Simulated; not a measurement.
# Au2Ba2Sb2, PBEsol: a self-consistent calculation at fixed positions

Program: an electronic-structure code (development build), plane waves with its own PAW datasets. The cell is a known structure type with other elements put in, at an estimated volume. It was generated, and needn't be a real material.

## Input

Lengths are in Å, energies in eV and positions fractional. Keys for the starting density, mixing and convergence are left out.

```yaml
crystal:
  lattice:
    - [2.38691, 4.134249, 0.0]
    - [-2.38691, 4.134249, 0.0]
    - [0.0, 0.0, 8.885518]
  atoms:
    - { symbol: Au, position: [0.0, 0.0, 0.0] }
    - { symbol: Au, position: [0.0, 0.0, 0.5] }
    - { symbol: Ba, position: [0.3333, 0.3334, 0.25] }
    - { symbol: Ba, position: [0.6666, 0.6667, 0.75] }
    - { symbol: Sb, position: [0.3333, 0.3334, 0.75] }
    - { symbol: Sb, position: [0.6666, 0.6667, 0.25] }
kpoints:
  mp_grid: { grid: [4, 4, 2], shift: [0.0, 0.0, 0.5] }
magnetization:
  spin_polarized: false
scf:
  occupations: { method: gaussian, width: 0.0454 }
  lower_state_search: "off"
hamiltonian:
  pseudopotentials: { kind: paw }
  xc: pbesol
basis:
  ecutwfc: 420
```

## Result

- Free energy: -50552.5125 eV per cell, -8425.4187 eV per atom (its zero depends on the PAW datasets)
- Energy extrapolated to zero smearing: -50552.5102 eV per cell
- Valence electrons: 88
- k-points at the start of the run: 7
- Spin: not polarised

Electrons near each atom are the smooth valence density's integral over a sphere (radii in Å: Au 1.40, Ba 1.40, Sb 1.40). The spheres may overlap, only waves up to 11 Å⁻¹ are summed, and the values aren't ionic charges.

| Atom | Electrons |
|---|---|
| Au 1 | 17.68 |
| Au 2 | 17.68 |
| Ba 3 | 7.65 |
| Ba 4 | 7.65 |
| Sb 5 | 13.30 |
| Sb 6 | 13.30 |

Long-wave Fourier components of the smooth valence density, as its integral over the cell times exp(-iG·r), in electrons:

| h k l | d, Å | Re | Im |
|---|---|---|---|
| 0 0 2 | 4.443 | -4.57 | 0.00 |
| 0 1 0 | 4.134 | 12.8 | 0.01 |
| 1 0 0 | 4.134 | 12.8 | -0.01 |
| 1 1 0 | 4.134 | 12.8 | 0.00 |
| 0 1 1 | 3.748 | 9.78 | 0.00 |
| 0 1 -1 | 3.748 | -9.78 | 0.00 |
| 1 0 1 | 3.748 | 9.78 | 0.00 |
| 1 0 -1 | 3.748 | -9.78 | 0.00 |
| 1 1 1 | 3.748 | -9.78 | 0.00 |
| 1 1 -1 | 3.748 | 9.78 | 0.00 |
| 0 1 2 | 3.026 | 36.0 | 0.00 |
| 0 1 -2 | 3.026 | 36.0 | 0.00 |
| 1 0 2 | 3.026 | 36.0 | 0.00 |
| 1 0 -2 | 3.026 | 36.0 | 0.00 |

This state isn't known to be the ground state.
